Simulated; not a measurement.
# La2Au8P6, PBE: a self-consistent calculation at fixed positions

Program: an electronic-structure code (development build), plane waves with its own PAW datasets. The cell is a slab in vacuum. It was generated, and needn't be a real material.

## Input

Lengths are in Å, energies in eV and positions fractional. Keys for the starting density, mixing and convergence are left out.

```yaml
crystal:
  lattice:
    - [6.302348, 0.0, 0.0]
    - [0.004911, -6.306081, 0.0]
    - [0.0, 0.0, 25.06708516]
  atoms:
    - { symbol: La, position: [0.262149, 0.247757, 0.42059157] }
    - { symbol: La, position: [0.754877, 0.77131, 0.40731612] }
    - { symbol: Au, position: [0.028897, 0.497275, 0.63219001] }
    - { symbol: Au, position: [0.46741, 0.469724, 0.62977612] }
    - { symbol: Au, position: [0.4899, 0.018867, 0.62589849] }
    - { symbol: Au, position: [0.026106, 0.000575, 0.63376092] }
    - { symbol: Au, position: [0.993906, 0.996205, 0.51849548] }
    - { symbol: Au, position: [0.510368, 0.96978, 0.51448898] }
    - { symbol: Au, position: [0.515809, 0.536132, 0.5207108] }
    - { symbol: Au, position: [0.98638, 0.500243, 0.51898865] }
    - { symbol: P, position: [0.251725, 0.748045, 0.36818611] }
    - { symbol: P, position: [0.746796, 0.250745, 0.36623908] }
    - { symbol: P, position: [0.747508, 0.255351, 0.46466378] }
    - { symbol: P, position: [0.241293, 0.740273, 0.4616206] }
    - { symbol: P, position: [0.258499, 0.259419, 0.56643677] }
    - { symbol: P, position: [0.746542, 0.733505, 0.58211889] }
kpoints:
  mp_grid: { grid: [3, 3, 1], shift: [0.0, 0.5, 0.0] }
magnetization:
  spin_polarized: false
scf:
  occupations: { method: fermi_dirac }
hamiltonian:
  pseudopotentials: { kind: paw }
  xc: pbe
basis:
  ecutwfc: 420
efield:
  axis: 3
  dipole_correction: true
```

## Result

- Free energy: -122229.3792 eV per cell, -7639.3362 eV per atom (its zero depends on the PAW datasets)
- Energy extrapolated to zero smearing: -122229.2644 eV per cell
- Valence electrons: 204
- k-points at the start of the run: 5
- Spin: not polarised

Electrons near each atom are the smooth valence density's integral over a sphere (radii in Å: La 1.40, Au 1.40, P 1.39). The spheres may overlap, only waves up to 11 Å⁻¹ are summed, and the values aren't ionic charges.

| Atom | Electrons |
|---|---|
| La 1 | 8.08 |
| La 2 | 8.07 |
| Au 3 | 17.72 |
| Au 4 | 17.79 |
| Au 5 | 17.74 |
| Au 6 | 17.66 |
| Au 7 | 17.84 |
| Au 8 | 17.91 |
| Au 9 | 17.97 |
| Au 10 | 17.91 |
| P 11 | 4.27 |
| P 12 | 4.20 |
| P 13 | 4.46 |
| P 14 | 4.54 |
| P 15 | 4.59 |
| P 16 | 4.51 |

Long-wave Fourier components of the smooth valence density, as its integral over the cell times exp(-iG·r), in electrons:

| h k l | d, Å | Re | Im |
|---|---|---|---|
| 0 0 1 | 25.067 | -170 | 47.5 |
| 0 0 2 | 12.534 | 89.4 | -66.1 |
| 0 0 3 | 8.356 | -12.0 | 47.6 |
| 0 1 0 | 6.306 | 0.52 | 1.75 |
| 1 0 0 | 6.302 | -0.69 | -5.45 |
| 0 0 4 | 6.267 | -20.7 | -9.51 |
| 0 1 1 | 6.115 | 2.75 | -4.40 |
| 0 1 -1 | 6.115 | -3.95 | -1.41 |
| 1 0 1 | 6.112 | 8.50 | 3.69 |
| 1 0 -1 | 6.112 | -5.78 | 1.68 |
| 0 1 2 | 5.633 | -3.26 | 7.92 |
| 0 1 -2 | 5.633 | 4.72 | 3.10 |
| 1 0 2 | 5.631 | -11.3 | 3.25 |
| 1 0 -2 | 5.631 | 6.54 | 4.02 |

This state isn't known to be the ground state.
